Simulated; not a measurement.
# NiLa2O3, r2SCAN with spin-orbit coupling: a self-consistent calculation at fixed positions

Program: an electronic-structure code (development build), plane waves with its own PAW datasets. The cell is a known structure type with other elements put in, at an estimated volume. It was generated, and needn't be a real material.

## Input

Lengths are in Å, energies in eV and positions fractional. Keys for the starting density, mixing and convergence are left out.

```yaml
crystal:
  lattice:
    - [0.0, 3.93779, 0.0]
    - [3.494786, 0.0, 0.0]
    - [1.747393, 1.968895, -6.349096]
  atoms:
    - { symbol: Ni, position: [0.5, 0.0, 0.0] }
    - { symbol: La, position: [0.14752, 0.64752, 0.70496] }
    - { symbol: La, position: [0.85248, 0.35248, 0.29504] }
    - { symbol: O, position: [0.34021, 0.84021, 0.31958] }
    - { symbol: O, position: [0.65979, 0.15979, 0.68042] }
    - { symbol: O, position: [0.0, 0.0, 0.0] }
kpoints:
  mp_grid: { grid: [5, 5, 3], shift: [0.0, 0.5, 0.0] }
magnetization:
  noncollinear: true
  spin_orbit: true
scf:
  occupations: { method: methfessel_paxton, width: 0.2666 }
hamiltonian:
  pseudopotentials: { kind: paw_fr }
  xc: r2scan
basis:
  ecutwfc: 500
```

## Result

- Free energy: -20058.5735 eV per cell, -3343.0956 eV per atom (its zero depends on the PAW datasets)
- Energy extrapolated to zero smearing: -20058.5710 eV per cell
- Valence electrons: 58
- k-points at the start of the run: 38
- Spin: spinor wavefunctions, with every site's spin moment under 0.01 μB

Electrons near each atom are the smooth valence density's integral over a sphere (radii in Å: Ni 1.38, La 1.40, O 0.95). The spheres may overlap, only waves up to 11 Å⁻¹ are summed, and the values aren't ionic charges.

| Atom | Electrons |
|---|---|
| Ni 1 | 17.99 |
| La 2 | 8.26 |
| La 3 | 8.26 |
| O 4 | 5.69 |
| O 5 | 5.69 |
| O 6 | 5.74 |

Long-wave Fourier components of the smooth valence density, as its integral over the cell times exp(-iG·r), in electrons:

| h k l | d, Å | Re | Im |
|---|---|---|---|
| 0 0 1 | 6.349 | 13.0 | 0.00 |
| 1 0 0 | 3.761 | -8.68 | 0.00 |
| 1 0 1 | 3.761 | -8.68 | 0.00 |
| 0 1 0 | 3.369 | 18.4 | 0.00 |
| 0 1 1 | 3.369 | 18.4 | 0.00 |
| 0 0 2 | 3.175 | 5.26 | 0.00 |
| 1 0 2 | 2.883 | -7.30 | 0.00 |
| 1 0 -1 | 2.883 | -7.30 | 0.00 |
| 0 1 2 | 2.695 | 14.9 | 0.00 |
| 0 1 -1 | 2.695 | 14.9 | 0.00 |
| 1 1 1 | 2.614 | -22.9 | 0.00 |
| 1 -1 0 | 2.614 | -22.9 | 0.00 |
| 1 1 0 | 2.417 | -3.51 | 0.00 |
| 1 1 2 | 2.417 | -3.51 | 0.00 |

A later search on this cell and these settings reached a state 66 meV per atom lower, so the state above isn't the ground state.
